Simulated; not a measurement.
# FeBr2, PBE: a self-consistent calculation at fixed positions

Program: an electronic-structure code (development build), plane waves with its own PAW datasets. The cell is a known structure type with other elements put in, at an estimated volume. It was generated, and needn't be a real material.

## Input

Lengths are in Å, energies in eV and positions fractional. Keys for the starting density, mixing and convergence are left out.

```yaml
crystal:
  lattice:
    - [3.78683892, 0.0, 0.0]
    - [-1.89341946, 3.27949963, 0.0]
    - [-1.89341946, 1.09316288, 6.13282655]
  atoms:
    - { symbol: Fe, position: [0.0, 0.0, 0.0], spin: 4, spin_axis: [1.0, 0.0, 0.0] }
    - { symbol: Br, position: [0.58833, 0.41167, 0.765] }
    - { symbol: Br, position: [0.41167, 0.58833, 0.235] }
kpoints:
  mp_grid: { grid: [6, 6, 3], shift: [0.0, 0.0, 0.0] }
magnetization:
  noncollinear: true
  spin_orbit: false
  spin_spiral: { q: [0.0, 0.0, 0.0] }
scf:
  occupations: { method: fermi_dirac }
hamiltonian:
  pseudopotentials: { kind: paw }
  xc: pbe
basis:
  ecutwfc: 420
```

## Result

- Free energy: -10048.0130 eV per cell, -3349.3377 eV per atom (its zero depends on the PAW datasets)
- Energy extrapolated to zero smearing: -10047.9643 eV per cell
- Valence electrons: 30
- k-points at the start of the run: 34
- Spin: spinor wavefunctions

Electrons near each atom are the smooth valence density's integral over a sphere (radii in Å: Fe 1.40, Br 1.40). The spheres may overlap, only waves up to 11 Å⁻¹ are summed, and the values aren't ionic charges. The spin moments are the program's own, under a smooth weight round each atom that overlaps its neighbours', so an atom can show some of a neighbour's spin and they needn't add up to the total. Each is in the spiral's frame at its atom.

| Atom | Electrons | Spin moment (x, y, z), μB |
|---|---|---|
| Fe 1 | 15.09 | 3.31, 0.00, 0.00 |
| Br 2 | 6.13 | 0.16, 0.00, 0.00 |
| Br 3 | 6.13 | 0.16, 0.00, 0.00 |

Long-wave Fourier components of the smooth valence density, as the integral over the cell of the density times exp(-iG·r), in electrons:

| h k l | d, Å | Re | Im |
|---|---|---|---|
| 0 0 1 | 6.133 | 15.5 | 0.00 |
| 0 1 0 | 3.229 | 6.25 | 0.00 |
| 1 0 0 | 3.229 | 6.25 | 0.00 |
| 1 -1 -1 | 3.229 | 6.25 | 0.00 |
| 0 1 1 | 3.089 | 14.1 | 0.00 |
| 1 0 -1 | 3.089 | 14.1 | 0.00 |
| 1 -1 0 | 3.089 | 14.1 | 0.00 |
| 0 0 2 | 3.066 | 5.66 | 0.00 |
| 0 1 -1 | 2.670 | 7.83 | 0.00 |
| 1 0 1 | 2.670 | 7.83 | 0.00 |
| 1 -1 -2 | 2.670 | 7.83 | 0.00 |
| 0 1 2 | 2.448 | 13.3 | 0.00 |
| 1 0 -2 | 2.448 | 13.3 | 0.00 |
| 1 -1 1 | 2.448 | 13.3 | 0.00 |

This state isn't known to be the ground state.
